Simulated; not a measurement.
# Sb3Ta2, PBE: a self-consistent calculation at fixed positions

Program: an electronic-structure code (development build), plane waves with its own PAW datasets. The cell is a crystal's, with a point defect. It was generated, and needn't be a real material.

## Input

Lengths are in Å, energies in eV and positions fractional. Keys for the starting density, mixing and convergence are left out.

```yaml
crystal:
  lattice:
    - [0.00977, 3.656472, 0.021064]
    - [5.156867, -1.814464, -0.061684]
    - [-0.875042, 1.783873, -7.159306]
  atoms:
    - { symbol: Sb, position: [0.843357, 0.738983, 0.031157] }
    - { symbol: Ta, position: [0.845688, 0.38355, 0.69267] }
    - { symbol: Ta, position: [0.153275, 0.619665, 0.308286] }
    - { symbol: Sb, position: [0.581376, 0.785724, 0.604961] }
    - { symbol: Sb, position: [0.395917, 0.207966, 0.397073] }
kpoints:
  mp_grid: { grid: [5, 4, 3], shift: [0.0, 0.5, 0.0] }
magnetization:
  spin_polarized: false
scf:
  occupations: { method: fermi_dirac }
  lower_state_search: "off"
hamiltonian:
  pseudopotentials: { kind: paw }
  xc: pbe
basis:
  ecutwfc: 420
```

## Result

- Free energy: -39316.3148 eV per cell, -7863.2630 eV per atom (its zero depends on the PAW datasets)
- Energy extrapolated to zero smearing: -39316.2466 eV per cell
- Valence electrons: 71
- k-points at the start of the run: 30
- Spin: not polarised

Electrons near each atom are the smooth valence density's integral over a sphere (radii in Å: Sb 1.40, Ta 1.40). The spheres may overlap, only waves up to 11 Å⁻¹ are summed, and the values aren't ionic charges.

| Atom | Electrons |
|---|---|
| Sb 1 | 13.14 |
| Ta 2 | 10.99 |
| Ta 3 | 11.08 |
| Sb 4 | 13.25 |
| Sb 5 | 13.24 |

Long-wave Fourier components of the smooth valence density, as its integral over the cell times exp(-iG·r), in electrons:

| h k l | d, Å | Re | Im |
|---|---|---|---|
| 0 0 1 | 7.178 | -16.2 | -2.48 |
| 0 1 0 | 5.130 | -9.73 | 12.5 |
| 0 1 -1 | 4.414 | -0.62 | 11.3 |
| 0 1 1 | 3.969 | -0.26 | 10.3 |
| 0 0 2 | 3.589 | 3.15 | -3.94 |
| 1 0 0 | 3.391 | -2.41 | 6.95 |
| 1 -1 1 | 3.365 | -1.63 | -7.93 |
| 1 -1 0 | 3.325 | -0.16 | -5.75 |
| 1 0 1 | 3.317 | -1.01 | 7.24 |
| 0 1 -2 | 3.109 | -6.46 | 7.48 |
| 1 0 -1 | 2.865 | 27.1 | 9.16 |
| 1 -1 2 | 2.829 | 27.9 | -6.50 |
| 0 1 2 | 2.797 | 20.3 | 7.81 |
| 1 -1 -1 | 2.759 | 14.2 | -3.39 |

This state isn't known to be the ground state.
